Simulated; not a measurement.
# SrSiHHg, revPBE: a self-consistent calculation at fixed positions

Program: an electronic-structure code (development build), plane waves with its own PAW datasets. The cell is a known structure type with other elements put in, at an estimated volume. It was generated, and needn't be a real material.

## Input

Lengths are in Å, energies in eV and positions fractional. Keys for the starting density, mixing and convergence are left out.

```yaml
crystal:
  lattice:
    - [2.202058, 3.814076, 0.0]
    - [-2.202058, 3.814076, 0.0]
    - [0.0, 0.0, 5.260522]
  atoms:
    - { symbol: Sr, position: [0.0, 0.0, 0.0] }
    - { symbol: Si, position: [0.6667, 0.6666, 0.5494] }
    - { symbol: H, position: [0.6667, 0.6666, 0.9031] }
    - { symbol: Hg, position: [0.3333, 0.3334, 0.4444] }
kpoints:
  mp_grid: { grid: [5, 5, 4], shift: [0.0, 0.0, 0.0] }
magnetization:
  spin_polarized: false
scf:
  occupations: { method: fermi_dirac }
  lower_state_search: "off"
hamiltonian:
  pseudopotentials: { kind: paw }
  xc: revpbe
basis:
  ecutwfc: 420
```

## Result

- Free energy: -18027.4570 eV per cell, -4506.8643 eV per atom (its zero depends on the PAW datasets)
- Energy extrapolated to zero smearing: -18027.4061 eV per cell
- Valence electrons: 35
- k-points at the start of the run: 33
- Spin: not polarised

Electrons near each atom are the smooth valence density's integral over a sphere (radii in Å: Sr 1.40, Si 1.40, H 0.66, Hg 1.40). The spheres may overlap, only waves up to 11 Å⁻¹ are summed, and the values aren't ionic charges.

| Atom | Electrons |
|---|---|
| Sr 1 | 7.99 |
| Si 2 | 3.21 |
| H 3 | 0.63 |
| Hg 4 | 18.72 |

Long-wave Fourier components of the smooth valence density, as its integral over the cell times exp(-iG·r), in electrons:

| h k l | d, Å | Re | Im |
|---|---|---|---|
| 0 0 1 | 5.261 | -10.4 | -4.52 |
| 0 1 0 | 3.814 | -2.84 | -10.5 |
| 1 1 0 | 3.814 | -2.84 | 10.5 |
| 1 0 0 | 3.814 | -2.84 | -10.5 |
| 0 1 1 | 3.088 | 6.52 | 11.8 |
| 0 1 -1 | 3.088 | 15.4 | 8.15 |
| 1 1 1 | 3.088 | 15.4 | -8.16 |
| 1 1 -1 | 3.088 | 6.51 | -11.8 |
| 1 0 1 | 3.088 | 6.51 | 11.8 |
| 1 0 -1 | 3.088 | 15.4 | 8.16 |
| 0 0 2 | 2.630 | 13.1 | 7.29 |
| 1 2 0 | 2.202 | 12.4 | -0.01 |
| 1 -1 0 | 2.202 | 12.4 | 0.01 |
| 2 1 0 | 2.202 | 12.4 | 0.00 |

This state isn't known to be the ground state.
